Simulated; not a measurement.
# WSr2O6Co, r2SCAN: a self-consistent calculation at fixed positions

Program: an electronic-structure code (development build), plane waves with its own PAW datasets. The cell is a slab in vacuum. It was generated, and needn't be a real material.

## Input

Lengths are in Å, energies in eV and positions fractional. Keys for the starting density, mixing and convergence are left out.

```yaml
crystal:
  lattice:
    - [5.458164, 0.0, 0.0]
    - [2.330819, 4.809224, 0.0]
    - [0.0, 0.0, 20.39866907]
  atoms:
    - { symbol: W, position: [0.297064, 0.292084, 0.58330615], spin: 1.0 }
    - { symbol: Sr, position: [0.282185, 0.319103, 0.41669385], spin: 0.0 }
    - { symbol: Sr, position: [0.966049, 0.96854, 0.5381345], spin: 0.0 }
    - { symbol: O, position: [0.793883, 0.278532, 0.41711464], spin: 0.0 }
    - { symbol: O, position: [0.324814, 0.772595, 0.41871133], spin: 0.0 }
    - { symbol: O, position: [0.499239, 0.913724, 0.5297245], spin: 0.0 }
    - { symbol: O, position: [0.94293, 0.449453, 0.53757793], spin: 0.0 }
    - { symbol: O, position: [0.474622, 0.419339, 0.52874202], spin: 0.0 }
    - { symbol: O, position: [0.801518, 0.761944, 0.42825432], spin: 0.0 }
    - { symbol: Co, position: [0.633459, 0.584731, 0.48473089], spin: -3.0 }
kpoints:
  mp_grid: { grid: [4, 4, 1], shift: [0.0, 0.0, 0.0] }
magnetization:
  spin_polarized: true
scf:
  occupations: { method: fermi_dirac, width: 0.0508 }
hamiltonian:
  pseudopotentials: { kind: paw }
  xc: r2scan
efield:
  axis: 3
  dipole_correction: true
basis:
  ecutwfc: 500
```

## Result

- Free energy: -26045.7297 eV per cell, -2604.5730 eV per atom (its zero depends on the PAW datasets)
- Energy extrapolated to zero smearing: -26045.7064 eV per cell
- Valence electrons: 87
- k-points at the start of the run: 10
- Spin: collinear
- Total spin moment of the cell: about 1.0 μB

Electrons near each atom are the smooth valence density's integral over a sphere (radii in Å: W 1.40, Sr 1.40, O 0.95, Co 1.39). The spheres may overlap, only waves up to 11 Å⁻¹ are summed, and the values aren't ionic charges. The spin moments are the program's own, from other spheres that don't overlap.

| Atom | Electrons | Spin moment, μB |
|---|---|---|
| W 1 | 12.73 | 0.68 |
| Sr 2 | 7.98 | 0.01 |
| Sr 3 | 8.02 | 0.02 |
| O 4 | 5.43 | -0.55 |
| O 5 | 5.44 | -0.52 |
| O 6 | 5.66 | 0.03 |
| O 7 | 5.73 | 0.03 |
| O 8 | 5.90 | -0.01 |
| O 9 | 5.44 | -0.56 |
| Co 10 | 18.05 | -0.05 |

Long-wave Fourier components of the smooth valence density, as its integral over the cell times exp(-iG·r), in electrons:

| h k l | d, Å | Re | Im |
|---|---|---|---|
| 0 0 1 | 20.399 | -80.0 | -2.29 |
| 0 0 2 | 10.199 | 61.2 | 3.56 |
| 0 0 3 | 6.800 | -36.9 | -2.96 |
| 0 0 4 | 5.100 | 13.9 | 0.12 |
| 1 0 0 | 4.912 | -12.6 | 2.22 |
| 0 1 0 | 4.809 | -16.6 | -3.38 |
| 1 0 1 | 4.775 | 16.7 | -3.29 |
| 1 0 -1 | 4.775 | 7.45 | -4.30 |
| 0 1 1 | 4.681 | 20.7 | 3.20 |
| 0 1 -1 | 4.681 | 10.7 | 0.21 |
| 1 1 0 | 4.576 | -5.27 | -8.44 |
| 1 1 1 | 4.465 | 0.30 | 5.06 |
| 1 1 -1 | 4.465 | 7.95 | 13.2 |
| 1 0 2 | 4.425 | -18.7 | 6.59 |

This state isn't known to be the ground state.
